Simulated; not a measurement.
# Os4Dy2, PBE: a self-consistent calculation at fixed positions

Program: an electronic-structure code (development build), plane waves with its own PAW datasets. The cell is a known structure type with other elements put in, at an estimated volume. It was generated, and needn't be a real material.

## Input

Lengths are in Å, energies in eV and positions fractional. Keys for the starting density, mixing and convergence are left out.

```yaml
crystal:
  lattice:
    - [0.0, 3.729456, 3.729456]
    - [3.729456, 0.0, 3.729456]
    - [3.729456, 3.729456, 0.0]
  atoms:
    - { symbol: Os, position: [0.625, 0.625, 0.625] }
    - { symbol: Os, position: [0.125, 0.625, 0.625] }
    - { symbol: Os, position: [0.625, 0.625, 0.125] }
    - { symbol: Os, position: [0.625, 0.125, 0.625] }
    - { symbol: Dy, position: [0.0, 0.0, 0.0] }
    - { symbol: Dy, position: [0.25, 0.25, 0.25] }
kpoints:
  mp_grid: { grid: [4, 4, 4], shift: [0.0, 0.0, 0.0] }
magnetization:
  spin_polarized: false
scf:
  occupations: { method: fermi_dirac }
  lower_state_search: "off"
hamiltonian:
  pseudopotentials: { kind: paw }
  xc: pbe
basis:
  ecutwfc: 420
```

## Result

- Free energy: -66742.9550 eV per cell, -11123.8258 eV per atom (its zero depends on the PAW datasets)
- Energy extrapolated to zero smearing: -66742.2788 eV per cell
- Valence electrons: 104
- k-points at the start of the run: 8
- Spin: not polarised

Electrons near each atom are the smooth valence density's integral over a sphere (radii in Å: Os 1.40, Dy 1.40). The spheres may overlap, only waves up to 11 Å⁻¹ are summed, and the values aren't ionic charges.

| Atom | Electrons |
|---|---|
| Os 1 | 15.09 |
| Os 2 | 15.09 |
| Os 3 | 15.09 |
| Os 4 | 15.09 |
| Dy 5 | 18.09 |
| Dy 6 | 18.09 |

Long-wave Fourier components of the smooth valence density, as the integral over the cell of the density times exp(-iG·r), in electrons:

| h k l | d, Å | Re | Im |
|---|---|---|---|
| 0 1 0 | 4.306 | -1.34 | 1.34 |
| 1 0 0 | 4.306 | -1.34 | 1.34 |
| 1 1 1 | 4.306 | -1.34 | -1.34 |
| 0 0 1 | 4.306 | -1.34 | 1.34 |
| 1 1 2 | 2.637 | 22.7 | 0.00 |
| 1 2 1 | 2.637 | 22.7 | 0.00 |
| 1 -1 0 | 2.637 | 22.7 | 0.00 |
| 2 1 1 | 2.637 | 22.7 | 0.00 |
| 0 1 -1 | 2.637 | 22.7 | 0.00 |
| 1 0 -1 | 2.637 | 22.7 | 0.00 |
| 0 1 2 | 2.249 | 18.7 | 18.7 |
| 0 2 1 | 2.249 | 18.7 | 18.7 |
| 1 0 2 | 2.249 | 18.7 | 18.7 |
| 1 2 2 | 2.249 | 18.7 | -18.7 |

This state isn't known to be the ground state. Spin polarisation was switched off, and a magnetic state may lie much lower.
